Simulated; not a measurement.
# Ni2SnVPbF2, r2SCAN: a self-consistent calculation at fixed positions

Program: an electronic-structure code (development build), plane waves with its own PAW datasets. The cell is a stack of two films. It was generated, and needn't be a real material.

## Input

Lengths are in Å, energies in eV and positions fractional. Keys for the starting density, mixing and convergence are left out.

```yaml
crystal:
  lattice:
    - [4.160952, -0.063193, 0.057544]
    - [2.135203, -3.571131, 0.103076]
    - [0.10066, -0.150085, 6.767094]
  atoms:
    - { symbol: Ni, position: [0.896141, 0.725663, 0.437136] }
    - { symbol: Ni, position: [0.24698, 0.041541, 0.185075] }
    - { symbol: Sn, position: [0.542522, 0.417178, 0.312457] }
    - { symbol: V, position: [0.867232, 0.750799, 0.055177] }
    - { symbol: Pb, position: [0.088513, 0.385808, 0.756732] }
    - { symbol: F, position: [0.461946, 0.714377, 0.862528] }
    - { symbol: F, position: [0.741175, 0.059698, 0.647256] }
kpoints:
  mp_grid: { grid: [5, 5, 3], shift: [0.0, 0.5, 0.0] }
magnetization:
  spin_polarized: false
scf:
  occupations: { method: fermi_dirac }
  lower_state_search: "off"
hamiltonian:
  pseudopotentials: { kind: paw }
  xc: r2scan
basis:
  ecutwfc: 500
```

## Result

- Free energy: -34184.0523 eV per cell, -4883.4360 eV per atom (its zero depends on the PAW datasets)
- Energy extrapolated to zero smearing: -34183.9716 eV per cell
- Valence electrons: 91
- k-points at the start of the run: 38
- Spin: not polarised

Electrons near each atom are the smooth valence density's integral over a sphere (radii in Å: Ni 1.38, Sn 1.40, V 1.40, Pb 1.40, F 0.96). The spheres may overlap, only waves up to 11 Å⁻¹ are summed, and the values aren't ionic charges.

| Atom | Electrons |
|---|---|
| Ni 1 | 18.13 |
| Ni 2 | 17.94 |
| Sn 3 | 12.60 |
| V 4 | 12.26 |
| Pb 5 | 12.17 |
| F 6 | 6.75 |
| F 7 | 6.78 |

Long-wave Fourier components of the smooth valence density, as its integral over the cell times exp(-iG·r), in electrons:

| h k l | d, Å | Re | Im |
|---|---|---|---|
| 0 0 1 | 6.761 | -1.79 | -15.1 |
| 1 1 0 | 3.632 | -16.4 | 3.38 |
| 1 0 0 | 3.539 | 10.6 | 3.27 |
| 0 1 0 | 3.536 | 1.32 | 13.2 |
| 0 0 2 | 3.380 | -9.99 | 1.09 |
| 1 1 1 | 3.263 | -4.94 | -19.5 |
| 0 1 1 | 3.189 | 9.81 | -7.57 |
| 1 1 -1 | 3.140 | 2.98 | -13.2 |
| 1 0 1 | 3.138 | -9.22 | -9.27 |
| 1 0 -1 | 3.132 | -0.09 | -15.9 |
| 0 1 -1 | 3.080 | 2.24 | 7.46 |
| 1 1 2 | 2.533 | -12.0 | 21.2 |
| 0 1 2 | 2.497 | -12.1 | 2.06 |
| 1 0 2 | 2.447 | 4.89 | 13.3 |

This state isn't known to be the ground state.
